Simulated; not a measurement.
# Si2Pt2Th, HSE06: a self-consistent calculation at fixed positions

Program: an electronic-structure code (development build), plane waves with its own PAW datasets. The cell is strained, with displaced atoms. It was generated, and needn't be a real material.

## Input

Lengths are in Å, energies in eV and positions fractional. Keys for the starting density, mixing and convergence are left out.

```yaml
crystal:
  lattice:
    - [0.041947, 4.387089, -0.109771]
    - [4.419476, 0.041947, -0.037299]
    - [2.273595, 2.340725, -5.158896]
  atoms:
    - { symbol: Si, position: [0.382077, 0.371513, 0.250342] }
    - { symbol: Si, position: [0.614024, 0.614027, 0.757503] }
    - { symbol: Pt, position: [0.749519, 0.244881, 0.504732] }
    - { symbol: Pt, position: [0.247423, 0.758341, 0.49662] }
    - { symbol: Th, position: [0.991777, 0.99404, 0.00351] }
kpoints:
  mp_grid: { grid: [3, 3, 2], shift: [0, 0, 0] }
magnetization:
  spin_polarized: false
scf:
  occupations: { method: fermi_dirac, width: 0.0474 }
hamiltonian:
  pseudopotentials: { kind: paw }
  xc: hse06
basis:
  ecutwfc: 420
```

## Result

The hybrid ran on the mesh above. Its free energy and density were then corrected to a 5×5×4 mesh, by adding the change that a PBE run showed between the two meshes.

- Free energy: -39564.2386 eV per cell, -7912.8477 eV per atom (its zero depends on the PAW datasets)
- Valence electrons: 56
- k-points at the start of the run: 10
- Spin: not polarised

Electrons near each atom are the smooth valence density's integral over a sphere (radii in Å: Si 1.40, Pt 1.40, Th 1.40). The spheres may overlap, only waves up to 11 Å⁻¹ are summed, and the values aren't ionic charges.

| Atom | Electrons |
|---|---|
| Si 1 | 3.50 |
| Si 2 | 3.47 |
| Pt 3 | 17.11 |
| Pt 4 | 17.11 |
| Th 5 | 8.34 |

Long-wave Fourier components of the smooth valence density, as its integral over the cell times exp(-iG·r), in electrons:

| h k l | d, Å | Re | Im |
|---|---|---|---|
| 0 0 1 | 5.080 | -22.1 | -0.05 |
| 1 0 1 | 4.099 | 2.52 | 0.22 |
| 0 1 1 | 4.076 | 2.82 | 0.04 |
| 0 1 0 | 4.028 | 4.32 | 0.09 |
| 1 0 0 | 3.953 | 3.18 | 0.28 |
| 1 1 1 | 3.141 | -16.3 | 0.47 |
| 1 -1 0 | 3.083 | -16.3 | -0.47 |
| 1 0 2 | 2.747 | 5.26 | -0.02 |
| 1 1 2 | 2.729 | 22.7 | -0.05 |
| 0 1 2 | 2.709 | 3.71 | -0.02 |
| 0 1 -1 | 2.667 | 2.34 | 0.24 |
| 1 -1 1 | 2.664 | 22.0 | 0.28 |
| 1 0 -1 | 2.618 | 3.75 | 0.23 |
| 1 1 0 | 2.617 | 21.6 | 0.22 |

This state isn't known to be the ground state.
